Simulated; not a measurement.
# Gd2Sb2O8, a composed functional: a self-consistent calculation at fixed positions

Program: an electronic-structure code (development build), plane waves with its own PAW datasets. The cell is a known structure type with other elements put in, at an estimated volume. It was generated, and needn't be a real material.

## Input

Lengths are in Å, energies in eV and positions fractional. Keys for the starting density, mixing and convergence are left out.

```yaml
crystal:
  lattice:
    - [-3.55632461, 3.55632461, 3.23579099]
    - [3.55632461, -3.55632461, 3.23579099]
    - [3.55632461, 3.55632461, -3.23579099]
  atoms:
    - { symbol: Gd, position: [0.0, 0.0, 0.0] }
    - { symbol: Gd, position: [0.75, 0.25, 0.5] }
    - { symbol: Sb, position: [0.5, 0.5, 0.0] }
    - { symbol: Sb, position: [0.25, 0.75, 0.5] }
    - { symbol: O, position: [0.477, 0.301, 0.176] }
    - { symbol: O, position: [0.051, 0.375, 0.324] }
    - { symbol: O, position: [0.125, 0.301, 0.824] }
    - { symbol: O, position: [0.051, 0.727, 0.676] }
    - { symbol: O, position: [0.273, 0.949, 0.324] }
    - { symbol: O, position: [0.699, 0.523, 0.824] }
    - { symbol: O, position: [0.625, 0.949, 0.676] }
    - { symbol: O, position: [0.699, 0.875, 0.176] }
kpoints:
  mp_grid: { grid: [4, 4, 4], shift: [0.0, 0.0, 0.0] }
magnetization:
  spin_polarized: false
scf:
  occupations: { method: methfessel_paxton, width: 0.0134 }
  lower_state_search: "off"
hamiltonian:
  pseudopotentials: { kind: paw }
  xc: { exchange: rpbe, correlation: pbe }
basis:
  ecutwfc: 420
```

## Result

- Free energy: -36212.9404 eV per cell, -3017.7450 eV per atom (its zero depends on the PAW datasets)
- Energy extrapolated to zero smearing: -36212.9395 eV per cell
- Valence electrons: 114
- k-points at the start of the run: 13
- Spin: not polarised

Electrons near each atom are the smooth valence density's integral over a sphere (radii in Å: Gd 1.40, Sb 1.40, O 0.95). The spheres may overlap, only waves up to 11 Å⁻¹ are summed, and the values aren't ionic charges.

| Atom | Electrons |
|---|---|
| Gd 1 | 15.96 |
| Gd 2 | 15.96 |
| Sb 3 | 14.91 |
| Sb 4 | 14.91 |
| O 5 | 5.84 |
| O 6 | 5.84 |
| O 7 | 5.84 |
| O 8 | 5.84 |
| O 9 | 5.84 |
| O 10 | 5.84 |
| O 11 | 5.84 |
| O 12 | 5.84 |

Long-wave Fourier components of the smooth valence density, as its integral over the cell times exp(-iG·r), in electrons:

| h k l | d, Å | Re | Im |
|---|---|---|---|
| 0 1 0 | 4.787 | 3.27 | -3.27 |
| 0 1 -1 | 4.787 | 3.27 | 3.27 |
| 1 0 0 | 4.787 | 3.27 | 3.27 |
| 1 0 -1 | 4.787 | 3.27 | -3.27 |
| 1 -1 1 | 3.556 | 51.5 | 0.00 |
| 1 -1 -1 | 3.556 | 51.5 | 0.00 |
| 0 1 1 | 2.855 | -6.68 | -6.68 |
| 0 1 -2 | 2.855 | -6.68 | 6.68 |
| 1 0 1 | 2.855 | -6.68 | 6.68 |
| 1 0 -2 | 2.855 | -6.68 | -6.68 |
| 1 -2 0 | 2.855 | -6.68 | 6.68 |
| 1 -2 1 | 2.855 | -6.68 | -6.68 |
| 2 -1 0 | 2.855 | -6.68 | 6.68 |
| 2 -1 -1 | 2.855 | -6.68 | -6.68 |

A later search on this cell and these settings reached a state 13 meV per atom lower, so the state above isn't the ground state.
